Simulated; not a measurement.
# Zr24In8, r2SCAN: a self-consistent calculation at fixed positions

Program: an electronic-structure code (development build), plane waves with its own PAW datasets. The cell is disordered. It was generated, and needn't be a real material.

## Input

Lengths are in Å, energies in eV and positions fractional. Keys for the starting density, mixing and convergence are left out.

```yaml
crystal:
  lattice:
    - [8.055115, 0.765165, 0.455242]
    - [-0.365763, 9.8149, -0.358716]
    - [1.521542, 0.211708, 9.955025]
  atoms:
    - { symbol: Zr, position: [0.206966, 0.080259, 0.515843] }
    - { symbol: Zr, position: [0.215203, 0.70736, 0.104913] }
    - { symbol: Zr, position: [0.404659, 0.8196, 0.40377] }
    - { symbol: Zr, position: [0.589735, 0.502743, 0.041091] }
    - { symbol: Zr, position: [0.275012, 0.357127, 0.0366] }
    - { symbol: Zr, position: [0.622448, 0.200094, 0.855526] }
    - { symbol: Zr, position: [0.622553, 0.461667, 0.591628] }
    - { symbol: Zr, position: [0.973254, 0.441857, 0.776741] }
    - { symbol: Zr, position: [0.111408, 0.035706, 0.247716] }
    - { symbol: Zr, position: [0.365497, 0.600752, 0.81937] }
    - { symbol: Zr, position: [0.441869, 0.98766, 0.687435] }
    - { symbol: Zr, position: [0.858848, 0.922669, 0.743085] }
    - { symbol: Zr, position: [0.872289, 0.228396, 0.593576] }
    - { symbol: Zr, position: [0.940181, 0.511795, 0.096445] }
    - { symbol: Zr, position: [0.02842, 0.822686, 0.453846] }
    - { symbol: Zr, position: [0.988119, 0.15884, 0.882612] }
    - { symbol: Zr, position: [0.67359, 0.375423, 0.296027] }
    - { symbol: Zr, position: [0.707028, 0.08469, 0.111906] }
    - { symbol: Zr, position: [0.309732, 0.281954, 0.742877] }
    - { symbol: Zr, position: [0.384492, 0.218103, 0.267456] }
    - { symbol: Zr, position: [0.56406, 0.806701, 0.103399] }
    - { symbol: Zr, position: [0.675297, 0.758512, 0.562002] }
    - { symbol: Zr, position: [0.031908, 0.338964, 0.321052] }
    - { symbol: Zr, position: [0.355588, 0.01562, 0.985923] }
    - { symbol: In, position: [0.200673, 0.784444, 0.668441] }
    - { symbol: In, position: [0.10871, 0.552427, 0.522322] }
    - { symbol: In, position: [0.790184, 0.033499, 0.409421] }
    - { symbol: In, position: [0.700795, 0.658622, 0.295834] }
    - { symbol: In, position: [0.005425, 0.919541, 0.028853] }
    - { symbol: In, position: [0.998036, 0.700731, 0.886702] }
    - { symbol: In, position: [0.709247, 0.661853, 0.815321] }
    - { symbol: In, position: [0.525274, 0.196454, 0.498891] }
kpoints:
  mp_grid: { grid: [3, 2, 2], shift: [0.0, 0.0, 0.0] }
magnetization:
  spin_polarized: false
scf:
  occupations: { method: fermi_dirac }
  lower_state_search: "off"
hamiltonian:
  pseudopotentials: { kind: paw }
  xc: r2scan
basis:
  ecutwfc: 500
```

## Result

- Free energy: -145560.6687 eV per cell, -4548.7709 eV per atom (its zero depends on the PAW datasets)
- Energy extrapolated to zero smearing: -145560.0377 eV per cell
- Valence electrons: 392
- k-points at the start of the run: 8
- Spin: not polarised

Electrons near each atom are the smooth valence density's integral over a sphere (radii in Å: Zr 1.40, In 1.40). The spheres may overlap, only waves up to 11 Å⁻¹ are summed, and the values aren't ionic charges.

| Atom | Electrons |
|---|---|
| Zr 1 | 10.15 |
| Zr 2 | 9.97 |
| Zr 3 | 10.04 |
| Zr 4 | 10.02 |
| Zr 5 | 10.03 |
| Zr 6 | 10.01 |
| Zr 7 | 10.01 |
| Zr 8 | 10.08 |
| Zr 9 | 10.15 |
| Zr 10 | 10.01 |
| Zr 11 | 10.13 |
| Zr 12 | 10.01 |
| Zr 13 | 10.12 |
| Zr 14 | 10.15 |
| Zr 15 | 10.21 |
| Zr 16 | 10.03 |
| Zr 17 | 10.17 |
| Zr 18 | 10.02 |
| Zr 19 | 10.10 |
| Zr 20 | 10.17 |
| Zr 21 | 10.08 |
| Zr 22 | 10.20 |
| Zr 23 | 10.04 |
| Zr 24 | 10.03 |
| In 25 | 11.85 |
| In 26 | 11.52 |
| In 27 | 11.71 |
| In 28 | 11.81 |
| In 29 | 11.90 |
| In 30 | 11.98 |
| In 31 | 11.87 |
| In 32 | 11.96 |

Long-wave Fourier components of the smooth valence density, as its integral over the cell times exp(-iG·r), in electrons:

| h k l | d, Å | Re | Im |
|---|---|---|---|
| 0 0 1 | 9.848 | -2.41 | 14.5 |
| 0 1 0 | 9.808 | 12.2 | 6.08 |
| 1 0 0 | 7.913 | 7.92 | 8.14 |
| 0 1 -1 | 7.067 | -3.56 | 14.3 |
| 1 0 1 | 6.915 | 9.04 | -0.08 |
| 0 1 1 | 6.838 | -22.9 | 1.73 |
| 1 1 0 | 6.350 | -0.84 | -0.41 |
| 1 -1 0 | 5.983 | 1.90 | -23.9 |
| 1 1 1 | 5.733 | -16.2 | 4.94 |
| 1 0 -1 | 5.621 | -0.07 | -11.4 |
| 1 -1 1 | 5.573 | 9.22 | -3.24 |
| 1 1 -1 | 5.013 | 13.9 | 7.73 |
| 0 0 2 | 4.924 | 11.0 | -1.90 |
| 0 2 0 | 4.904 | -13.2 | -14.8 |

This state isn't known to be the ground state.
